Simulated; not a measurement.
# Mo2, r2SCAN: a self-consistent calculation at fixed positions

Program: an electronic-structure code (development build), plane waves with its own PAW datasets. The system is an isolated atom, molecule or cluster in a periodic box.

## Input

Lengths are in Å, energies in eV and positions fractional. Keys for the starting density, mixing and convergence are left out.

```yaml
crystal:
  lattice:
    - [13.107172, 0.0, 0.0]
    - [0.0, 13.189122, 0.0]
    - [0.0, 0.0, 9.144153]
  atoms:
    - { symbol: Mo, position: [0.304836, 0.113256, 0.400178] }
    - { symbol: Mo, position: [0.124943, 0.209531, 0.416842] }
kpoints:
  mp_grid: { grid: [1, 1, 1], shift: [0.0, 0.0, 0.0] }
magnetization:
  spin_polarized: false
scf:
  occupations: { method: fermi_dirac }
  lower_state_search: "off"
hamiltonian:
  pseudopotentials: { kind: paw }
  xc: r2scan
basis:
  ecutwfc: 500
```

## Result

- Free energy: -9920.0910 eV per cell, -4960.0455 eV per atom (its zero depends on the PAW datasets)
- Energy extrapolated to zero smearing: -9919.9775 eV per cell
- Valence electrons: 28
- k-points at the start of the run: 1
- Spin: not polarised

Electrons near each atom are the smooth valence density's integral over a sphere (radii in Å: Mo 1.40). The spheres may overlap, only waves up to 11 Å⁻¹ are summed, and the values aren't ionic charges.

| Atom | Electrons |
|---|---|
| Mo 1 | 12.20 |
| Mo 2 | 12.20 |

Long-wave Fourier components of the smooth valence density, as its integral over the cell times exp(-iG·r), in electrons:

| h k l | d, Å | Re | Im |
|---|---|---|---|
| 0 1 0 | 13.189 | 13.6 | -21.9 |
| 1 0 0 | 13.107 | 5.02 | -22.4 |
| 1 1 0 | 9.297 | -17.8 | -17.6 |
| 1 -1 0 | 9.297 | 16.3 | -5.69 |
| 0 0 1 | 9.144 | -21.6 | -14.0 |
| 0 1 1 | 7.515 | -21.2 | 9.96 |
| 0 1 -1 | 7.515 | 0.44 | 24.1 |
| 1 0 1 | 7.500 | -15.6 | 15.3 |
| 1 0 -1 | 7.500 | 7.11 | 19.2 |
| 0 2 0 | 6.595 | -8.84 | -18.0 |
| 2 0 0 | 6.554 | -9.83 | -4.65 |
| 1 1 1 | 6.519 | 5.10 | 23.0 |
| 1 1 -1 | 6.519 | 22.4 | 4.60 |
| 1 -1 1 | 6.519 | -16.3 | -3.98 |

This state isn't known to be the ground state.
